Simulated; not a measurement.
# NiSnTh, LDA with spin-orbit coupling: a self-consistent calculation at fixed positions

Program: an electronic-structure code (development build), plane waves with its own PAW datasets. The cell is strained, with displaced atoms. It was generated, and needn't be a real material.

## Input

Lengths are in Å, energies in eV and positions fractional. Keys for the starting density, mixing and convergence are left out.

```yaml
crystal:
  lattice:
    - [-0.027751, 3.161537, 3.302985]
    - [3.338106, -0.070986, 3.34622]
    - [3.292126, 3.158793, -0.025006]
  atoms:
    - { symbol: Ni, position: [0.980342, 0.979903, 0.089449], spin: 2, spin_axis: [0.72156, 0.69233, -0.00548] }
    - { symbol: Sn, position: [0.243267, 0.214799, 0.308553] }
    - { symbol: Th, position: [0.744616, 0.726965, 0.819095] }
kpoints:
  mp_grid: { grid: [5, 5, 5], shift: [0.0, 0.0, 0.0] }
magnetization:
  noncollinear: true
  spin_orbit: true
scf:
  occupations: { method: fermi_dirac }
hamiltonian:
  pseudopotentials: { kind: paw_fr }
  xc: lda
basis:
  ecutwfc: 420
```

## Result

- Free energy: -24599.5112 eV per cell, -8199.8371 eV per atom (its zero depends on the PAW datasets)
- Energy extrapolated to zero smearing: -24599.4987 eV per cell
- Valence electrons: 44
- k-points at the start of the run: 125
- Spin: spinor wavefunctions, with every site's spin moment under 0.01 μB

Electrons near each atom are the smooth valence density's integral over a sphere (radii in Å: Ni 1.38, Sn 1.40, Th 1.40). The spheres may overlap, only waves up to 11 Å⁻¹ are summed, and the values aren't ionic charges.

| Atom | Electrons |
|---|---|
| Ni 1 | 17.78 |
| Sn 2 | 12.43 |
| Th 3 | 8.56 |

Long-wave Fourier components of the smooth valence density, as its integral over the cell times exp(-iG·r), in electrons:

| h k l | d, Å | Re | Im |
|---|---|---|---|
| 0 1 0 | 3.856 | 16.4 | -1.99 |
| 1 0 0 | 3.789 | 15.2 | -2.24 |
| 0 0 1 | 3.784 | 11.6 | -12.0 |
| 1 1 1 | 3.744 | 13.9 | -0.35 |
| 1 1 0 | 3.337 | 0.68 | 0.40 |
| 0 1 1 | 3.328 | -0.28 | -3.42 |
| 1 0 1 | 3.195 | 0.62 | -1.55 |
| 1 2 1 | 2.362 | 20.0 | -1.67 |
| 1 0 -1 | 2.350 | 16.7 | 10.9 |
| 0 1 -1 | 2.332 | 15.9 | 12.0 |
| 1 -1 0 | 2.331 | 19.9 | -1.36 |
| 2 1 1 | 2.284 | 19.3 | -2.95 |
| 1 1 2 | 2.279 | 14.2 | -12.8 |
| 1 2 0 | 2.022 | 7.63 | 7.41 |

This state isn't known to be the ground state.
